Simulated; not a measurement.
# Ge6ZrCo6, r2SCAN: a self-consistent calculation at fixed positions

Program: an electronic-structure code (development build), plane waves with its own PAW datasets. The cell matches entry 1535621 of the Crystallography Open Database, at 0.997 times its volume per atom.

## Input

Lengths are in Å, energies in eV and positions fractional. Keys for the starting density, mixing and convergence are left out.

```yaml
crystal:
  lattice:
    - [2.527911, 4.378466, 0.0]
    - [-2.527911, 4.378466, 0.0]
    - [0.0, 0.0, 7.800012]
  atoms:
    - { symbol: Ge, position: [0.3333, 0.3334, 0.0] }
    - { symbol: Ge, position: [0.6666, 0.6667, 0.0] }
    - { symbol: Ge, position: [0.0, 0.0, 0.3418] }
    - { symbol: Ge, position: [0.0, 0.0, 0.6582] }
    - { symbol: Zr, position: [0.0, 0.0, 0.0] }
    - { symbol: Co, position: [0.5, 0.5, 0.2491] }
    - { symbol: Co, position: [0.5, 0.0, 0.2491] }
    - { symbol: Co, position: [0.0, 0.5, 0.2491] }
    - { symbol: Co, position: [0.0, 0.5, 0.7509] }
    - { symbol: Co, position: [0.5, 0.0, 0.7509] }
    - { symbol: Co, position: [0.5, 0.5, 0.7509] }
    - { symbol: Ge, position: [0.3333, 0.3334, 0.5] }
    - { symbol: Ge, position: [0.6666, 0.6667, 0.5] }
kpoints:
  mp_grid: { grid: [4, 4, 3], shift: [0.0, 0.0, 0.0] }
magnetization:
  spin_polarized: false
scf:
  occupations: { method: fermi_dirac }
  lower_state_search: "off"
hamiltonian:
  pseudopotentials: { kind: paw }
  xc: r2scan
basis:
  ecutwfc: 500
```

## Result

- Free energy: -60804.2142 eV per cell, -4677.2472 eV per atom (its zero depends on the PAW datasets)
- Energy extrapolated to zero smearing: -60804.0914 eV per cell
- Valence electrons: 198
- k-points at the start of the run: 14
- Spin: not polarised

Electrons near each atom are the smooth valence density's integral over a sphere (radii in Å: Ge 1.40, Zr 1.40, Co 1.39). The spheres may overlap, only waves up to 11 Å⁻¹ are summed, and the values aren't ionic charges.

| Atom | Electrons |
|---|---|
| Ge 1 | 13.46 |
| Ge 2 | 13.46 |
| Ge 3 | 13.15 |
| Ge 4 | 13.15 |
| Zr 5 | 10.12 |
| Co 6 | 17.14 |
| Co 7 | 17.14 |
| Co 8 | 17.14 |
| Co 9 | 17.14 |
| Co 10 | 17.14 |
| Co 11 | 17.14 |
| Ge 12 | 13.34 |
| Ge 13 | 13.34 |

Long-wave Fourier components of the smooth valence density, as its integral over the cell times exp(-iG·r), in electrons:

| h k l | d, Å | Re | Im |
|---|---|---|---|
| 0 0 1 | 7.800 | -3.10 | 0.00 |
| 0 1 0 | 4.378 | -21.0 | 0.01 |
| 1 0 0 | 4.378 | -21.0 | -0.01 |
| 1 1 0 | 4.378 | -21.0 | 0.00 |
| 0 0 2 | 3.900 | -42.2 | 0.00 |
| 0 1 1 | 3.818 | -4.57 | 0.00 |
| 0 1 -1 | 3.818 | -4.57 | 0.00 |
| 1 0 1 | 3.818 | -4.57 | 0.00 |
| 1 0 -1 | 3.818 | -4.57 | 0.00 |
| 1 1 1 | 3.818 | -4.57 | 0.00 |
| 1 1 -1 | 3.818 | -4.57 | 0.00 |
| 0 1 2 | 2.912 | 3.83 | 0.01 |
| 0 1 -2 | 2.912 | 3.83 | 0.01 |
| 1 0 2 | 2.912 | 3.83 | -0.01 |

This state isn't known to be the ground state.
